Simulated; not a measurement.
# TeO2Dy2, r2SCAN: a self-consistent calculation at fixed positions

Program: an electronic-structure code (development build), plane waves with its own PAW datasets. The cell is a known structure type with other elements put in, at an estimated volume. It was generated, and needn't be a real material.

## Input

Lengths are in Å, energies in eV and positions fractional. Keys for the starting density, mixing and convergence are left out.

```yaml
crystal:
  lattice:
    - [3.98107836, 0.0, 0.0]
    - [-1.99053969, 3.4477194, 0.0]
    - [0.0, 0.0, 7.04526507]
  atoms:
    - { symbol: Te, position: [0.0, 0.0, 0.0] }
    - { symbol: O, position: [0.3333, 0.6667, 0.62] }
    - { symbol: O, position: [0.6667, 0.3333, 0.38] }
    - { symbol: Dy, position: [0.3333, 0.6667, 0.29] }
    - { symbol: Dy, position: [0.6667, 0.3333, 0.71] }
kpoints:
  mp_grid: { grid: [5, 5, 3], shift: [0.0, 0.0, 0.0] }
magnetization:
  spin_polarized: false
scf:
  occupations: { method: fermi_dirac, width: 0.0594 }
  lower_state_search: standard
hamiltonian:
  pseudopotentials: { kind: paw }
  xc: r2scan
basis:
  ecutwfc: 500
```

## Result

- Free energy: -29367.9715 eV per cell, -5873.5943 eV per atom (its zero depends on the PAW datasets)
- Energy extrapolated to zero smearing: -29367.8374 eV per cell
- Valence electrons: 68
- k-points at the start of the run: 38 (the crystal's symmetry wasn't imposed)
- Spin: not polarised

Electrons near each atom are the smooth valence density's integral over a sphere (radii in Å: Te 1.40, O 0.95, Dy 1.40). The spheres may overlap, only waves up to 11 Å⁻¹ are summed, and the values aren't ionic charges.

| Atom | Electrons |
|---|---|
| Te 1 | 14.37 |
| O 2 | 5.67 |
| O 3 | 5.67 |
| Dy 4 | 17.78 |
| Dy 5 | 17.78 |

Long-wave Fourier components of the smooth valence density, as its integral over the cell times exp(-iG·r), in electrons:

| h k l | d, Å | Re | Im |
|---|---|---|---|
| 0 0 1 | 7.045 | -2.97 | 0.00 |
| 0 0 2 | 3.523 | -13.0 | 0.00 |
| 0 1 0 | 3.448 | -8.17 | 0.00 |
| 1 -1 0 | 3.448 | -8.20 | 0.00 |
| 1 0 0 | 3.448 | -8.17 | 0.00 |
| 0 1 1 | 3.097 | 32.4 | 0.01 |
| 0 1 -1 | 3.097 | 0.32 | -0.01 |
| 1 -1 1 | 3.097 | 32.4 | 0.00 |
| 1 -1 -1 | 3.097 | 0.34 | 0.00 |
| 1 0 1 | 3.097 | 0.32 | -0.01 |
| 1 0 -1 | 3.097 | 32.4 | 0.01 |
| 0 1 2 | 2.464 | 14.6 | 0.00 |
| 0 1 -2 | 2.464 | 19.1 | 0.00 |
| 1 -1 2 | 2.464 | 14.7 | 0.00 |

This state isn't known to be the ground state.
